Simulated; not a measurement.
# Hg2La2Cs2Se6, a composed functional: a self-consistent calculation at fixed positions

Program: an electronic-structure code (development build), plane waves with its own PAW datasets. The cell is strained, with displaced atoms. It was generated, and needn't be a real material.

## Input

Lengths are in Å, energies in eV and positions fractional. Keys for the starting density, mixing and convergence are left out.

```yaml
crystal:
  lattice:
    - [4.327521, -0.05287, -0.036077]
    - [2.258249, -7.684557, -0.068961]
    - [0.093511, -0.073853, -11.404998]
  atoms:
    - { symbol: Hg, position: [0.442801, 0.088988, 0.747923] }
    - { symbol: Hg, position: [0.538074, 0.911748, 0.252132] }
    - { symbol: La, position: [0.013139, 0.000376, 0.995469] }
    - { symbol: La, position: [0.007736, 0.997122, 0.49992] }
    - { symbol: Cs, position: [0.738366, 0.514477, 0.755607] }
    - { symbol: Cs, position: [0.276586, 0.487717, 0.249422] }
    - { symbol: Se, position: [0.361706, 0.258984, 0.944766] }
    - { symbol: Se, position: [0.631807, 0.7402, 0.447848] }
    - { symbol: Se, position: [0.627876, 0.749085, 0.052143] }
    - { symbol: Se, position: [0.383311, 0.244906, 0.552486] }
    - { symbol: Se, position: [0.048004, 0.877175, 0.748746] }
    - { symbol: Se, position: [0.945822, 0.126, 0.249265] }
kpoints:
  mp_grid: { grid: [4, 3, 2], shift: [0.5, 0.0, 0.5] }
magnetization:
  spin_polarized: false
scf:
  occupations: { method: fermi_dirac }
  lower_state_search: "off"
hamiltonian:
  pseudopotentials: { kind: paw }
  xc: { exchange: r2scan, correlation: pbe }
basis:
  ecutwfc: 500
```

## Result

- Free energy: -84435.2707 eV per cell, -7036.2726 eV per atom (its zero depends on the PAW datasets)
- Energy extrapolated to zero smearing: -84435.2707 eV per cell
- Valence electrons: 176
- k-points at the start of the run: 12
- Spin: not polarised

Electrons near each atom are the smooth valence density's integral over a sphere (radii in Å: Hg 1.40, La 1.40, Cs 1.40, Se 1.40). The spheres may overlap, only waves up to 11 Å⁻¹ are summed, and the values aren't ionic charges.

| Atom | Electrons |
|---|---|
| Hg 1 | 18.69 |
| Hg 2 | 18.66 |
| La 3 | 8.15 |
| La 4 | 8.15 |
| Cs 5 | 6.71 |
| Cs 6 | 6.71 |
| Se 7 | 15.13 |
| Se 8 | 15.13 |
| Se 9 | 15.14 |
| Se 10 | 15.18 |
| Se 11 | 15.18 |
| Se 12 | 15.15 |

Long-wave Fourier components of the smooth valence density, as its integral over the cell times exp(-iG·r), in electrons:

| h k l | d, Å | Re | Im |
|---|---|---|---|
| 0 0 1 | 11.403 | -0.34 | 0.58 |
| 0 1 0 | 7.656 | 54.6 | -0.04 |
| 0 1 1 | 6.394 | 15.0 | 0.43 |
| 0 1 -1 | 6.319 | -17.3 | -0.75 |
| 0 0 2 | 5.702 | -14.9 | 0.91 |
| 0 1 2 | 4.601 | -23.2 | -0.73 |
| 0 1 -2 | 4.545 | -23.2 | 2.04 |
| 1 1 0 | 4.190 | -30.7 | -2.38 |
| 1 0 0 | 4.137 | -29.5 | -1.73 |
| 1 1 1 | 3.958 | -21.8 | -1.81 |
| 1 1 -1 | 3.909 | 21.2 | 0.39 |
| 1 0 1 | 3.904 | 21.0 | -0.24 |
| 1 0 -1 | 3.874 | -18.4 | -2.27 |
| 0 2 0 | 3.828 | -16.9 | -1.08 |

This state isn't known to be the ground state.
